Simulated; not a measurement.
# Br2O2Pr2, a composed functional: a self-consistent calculation at fixed positions

Program: an electronic-structure code (development build), plane waves with its own PAW datasets. The cell is a known structure type with other elements put in, at an estimated volume. It was generated, and needn't be a real material.

## Input

Lengths are in Å, energies in eV and positions fractional. Keys for the starting density, mixing and convergence are left out.

```yaml
crystal:
  lattice:
    - [3.938423, 0.0, 0.0]
    - [0.0, 3.938423, 0.0]
    - [0.0, 0.0, 7.890822]
  atoms:
    - { symbol: Br, position: [0.5, 0.0, 0.655], spin: 0.0 }
    - { symbol: Br, position: [0.0, 0.5, 0.345], spin: 0.0 }
    - { symbol: O, position: [0.0, 0.0, 0.0], spin: 0.0 }
    - { symbol: O, position: [0.5, 0.5, 0.0], spin: 0.0 }
    - { symbol: Pr, position: [0.5, 0.0, 0.1464], spin: 2.0 }
    - { symbol: Pr, position: [0.0, 0.5, 0.8536], spin: 2.0 }
kpoints:
  mp_grid: { grid: [5, 5, 3], shift: [0, 0, 0] }
magnetization:
  spin_polarized: true
scf:
  occupations: { method: fermi_dirac }
hamiltonian:
  pseudopotentials: { kind: paw }
  xc:
    exchange: pbe
    correlation: pbe
    exx: [{ coeff: 0.188, omega: 0.754 }, { coeff: 0.138 }]
basis:
  ecutwfc: 420
```

## Result

- Free energy: -20588.7641 eV per cell, -3431.4607 eV per atom (its zero depends on the PAW datasets)
- Energy extrapolated to zero smearing: -20588.7641 eV per cell
- Valence electrons: 52
- k-points at the start of the run: 12
- Spin: collinear
- Total spin moment of the cell: about 4.0 μB

Electrons near each atom are the smooth valence density's integral over a sphere (radii in Å: Br 1.40, O 0.95, Pr 1.40). The spheres may overlap, only waves up to 11 Å⁻¹ are summed, and the values aren't ionic charges. The spin moments are the program's own, from other spheres that don't overlap.

| Atom | Electrons | Spin moment, μB |
|---|---|---|
| Br 1 | 6.15 | -0.01 |
| Br 2 | 6.15 | -0.01 |
| O 3 | 5.80 | -0.02 |
| O 4 | 5.80 | -0.02 |
| Pr 5 | 10.52 | 1.88 |
| Pr 6 | 10.52 | 1.88 |

Long-wave Fourier components of the smooth valence density, as its integral over the cell times exp(-iG·r), in electrons:

| h k l | d, Å | Re | Im |
|---|---|---|---|
| 0 0 1 | 7.891 | 18.2 | 0.00 |
| 0 0 2 | 3.945 | 3.27 | 0.00 |
| 0 1 1 | 3.524 | 0.00 | -4.66 |
| 0 1 -1 | 3.524 | 0.00 | 4.66 |
| 1 0 1 | 3.524 | 0.00 | 4.66 |
| 1 0 -1 | 3.524 | 0.00 | -4.66 |
| 0 1 2 | 2.787 | 0.00 | -14.4 |
| 0 1 -2 | 2.787 | 0.00 | 14.4 |
| 1 0 2 | 2.787 | 0.00 | 14.4 |
| 1 0 -2 | 2.787 | 0.00 | -14.4 |
| 1 1 0 | 2.785 | -6.32 | 0.00 |
| 1 -1 0 | 2.785 | -6.32 | 0.00 |
| 0 0 3 | 2.630 | 3.88 | 0.00 |
| 1 1 1 | 2.626 | 5.13 | 0.00 |

This state isn't known to be the ground state. An open f shell has many self-consistent states, and a run often ends in a higher one.
